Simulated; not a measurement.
# ScO3, r2SCAN: a self-consistent calculation at fixed positions

Program: an electronic-structure code (development build), plane waves with its own PAW datasets. The system is an isolated atom, molecule or cluster in a periodic box.

## Input

Lengths are in Å, energies in eV and positions fractional. Keys for the starting density, mixing and convergence are left out.

```yaml
crystal:
  lattice:
    - [11.831523, 0.0, 0.0]
    - [0.0, 11.831523, 0.0]
    - [0.0, 0.0, 11.831523]
  atoms:
    - { symbol: Sc, position: [0.5, 0.5, 0.5] }
    - { symbol: O, position: [0.647992431, 0.5, 0.560797779] }
    - { symbol: O, position: [0.426003784, 0.628165205, 0.560797779] }
    - { symbol: O, position: [0.426003784, 0.371834795, 0.560797779] }
kpoints:
  mp_grid: { grid: [1, 1, 1], shift: [0.0, 0.0, 0.0] }
magnetization:
  spin_polarized: false
scf:
  occupations: { method: cold, width: 0.0402 }
  lower_state_search: "off"
hamiltonian:
  pseudopotentials: { kind: paw }
  xc: r2scan
basis:
  ecutwfc: 500
```

## Result

- Free energy: -3837.4311 eV per cell, -959.3578 eV per atom (its zero depends on the PAW datasets)
- Energy extrapolated to zero smearing: -3837.4264 eV per cell
- Valence electrons: 29
- k-points at the start of the run: 1
- Spin: not polarised

Electrons near each atom are the smooth valence density's integral over a sphere (radii in Å: Sc 1.40, O 0.95). The spheres may overlap, only waves up to 11 Å⁻¹ are summed, and the values aren't ionic charges.

| Atom | Electrons |
|---|---|
| Sc 1 | 10.47 |
| O 2 | 5.38 |
| O 3 | 5.38 |
| O 4 | 5.38 |

Long-wave Fourier components of the smooth valence density, as its integral over the cell times exp(-iG·r), in electrons:

| h k l | d, Å | Re | Im |
|---|---|---|---|
| 0 0 1 | 11.832 | -26.9 | 7.07 |
| 0 1 0 | 11.832 | -24.4 | 0.00 |
| 1 0 0 | 11.832 | -24.4 | -0.60 |
| 0 1 1 | 8.366 | 22.7 | -5.50 |
| 0 1 -1 | 8.366 | 22.7 | 5.50 |
| 1 0 1 | 8.366 | 22.9 | -4.95 |
| 1 0 -1 | 8.366 | 22.4 | 6.05 |
| 1 1 0 | 8.366 | 20.3 | -1.12 |
| 1 -1 0 | 8.366 | 20.3 | -1.12 |
| 1 1 1 | 6.831 | -18.6 | 5.16 |
| 1 1 -1 | 6.831 | -19.4 | -3.14 |
| 1 -1 1 | 6.831 | -18.6 | 5.16 |
| 1 -1 -1 | 6.831 | -19.4 | -3.14 |
| 0 0 2 | 5.916 | 21.3 | -12.1 |

This state isn't known to be the ground state.
